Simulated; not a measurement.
# I6PdRb2, PBE: a self-consistent calculation at fixed positions

Program: an electronic-structure code (development build), plane waves with its own PAW datasets. The cell is strained, with displaced atoms. It was generated, and needn't be a real material.

## Input

Lengths are in Å, energies in eV and positions fractional. Keys for the starting density, mixing and convergence are left out.

```yaml
crystal:
  lattice:
    - [-0.002327, 5.456463, 5.455193]
    - [5.411334, 0.006699, 5.446167]
    - [5.405932, 5.442035, 0.0121]
  atoms:
    - { symbol: I, position: [0.799089, 0.264643, 0.173812] }
    - { symbol: I, position: [0.28234, 0.721748, 0.233314] }
    - { symbol: I, position: [0.172168, 0.794655, 0.792082] }
    - { symbol: I, position: [0.761605, 0.266247, 0.745032] }
    - { symbol: I, position: [0.301413, 0.198068, 0.759256] }
    - { symbol: I, position: [0.777368, 0.801876, 0.23348] }
    - { symbol: Pd, position: [0.010948, 0.990943, 0.003496] }
    - { symbol: Rb, position: [0.268979, 0.293549, 0.212151] }
    - { symbol: Rb, position: [0.761955, 0.716393, 0.7574] }
kpoints:
  mp_grid: { grid: [3, 3, 3], shift: [0.5, 0.5, 0.5] }
magnetization:
  spin_polarized: false
scf:
  occupations: { method: gaussian, width: 0.0628 }
  lower_state_search: "off"
hamiltonian:
  pseudopotentials: { kind: paw }
  xc: pbe
basis:
  ecutwfc: 420
```

## Result

- Free energy: -58588.3061 eV per cell, -6509.8118 eV per atom (its zero depends on the PAW datasets)
- Energy extrapolated to zero smearing: -58588.3039 eV per cell
- Valence electrons: 138
- k-points at the start of the run: 14
- Spin: not polarised

Electrons near each atom are the smooth valence density's integral over a sphere (radii in Å: I 1.40, Pd 1.40, Rb 1.40). The spheres may overlap, only waves up to 11 Å⁻¹ are summed, and the values aren't ionic charges.

| Atom | Electrons |
|---|---|
| I 1 | 15.24 |
| I 2 | 15.09 |
| I 3 | 15.40 |
| I 4 | 15.08 |
| I 5 | 15.11 |
| I 6 | 15.29 |
| Pd 7 | 18.03 |
| Rb 8 | 7.46 |
| Rb 9 | 7.47 |

Long-wave Fourier components of the smooth valence density, as its integral over the cell times exp(-iG·r), in electrons:

| h k l | d, Å | Re | Im |
|---|---|---|---|
| 1 0 0 | 6.284 | 23.1 | 0.76 |
| 1 1 1 | 6.280 | 28.0 | -1.87 |
| 0 1 0 | 6.270 | 20.7 | 0.30 |
| 0 0 1 | 6.262 | 32.3 | 1.15 |
| 1 0 1 | 5.446 | 28.8 | -0.09 |
| 1 1 0 | 5.445 | 30.9 | 2.82 |
| 0 1 1 | 5.410 | 32.0 | 5.28 |
| 2 1 1 | 3.858 | 1.32 | 14.7 |
| 0 1 -1 | 3.843 | -0.81 | -5.67 |
| 1 -1 0 | 3.841 | 1.41 | -9.53 |
| 1 2 1 | 3.839 | 2.46 | 8.72 |
| 1 0 -1 | 3.837 | 6.57 | -0.79 |
| 1 1 2 | 3.835 | 1.97 | -8.33 |
| 2 0 1 | 3.287 | 17.5 | 2.53 |

This state isn't known to be the ground state.
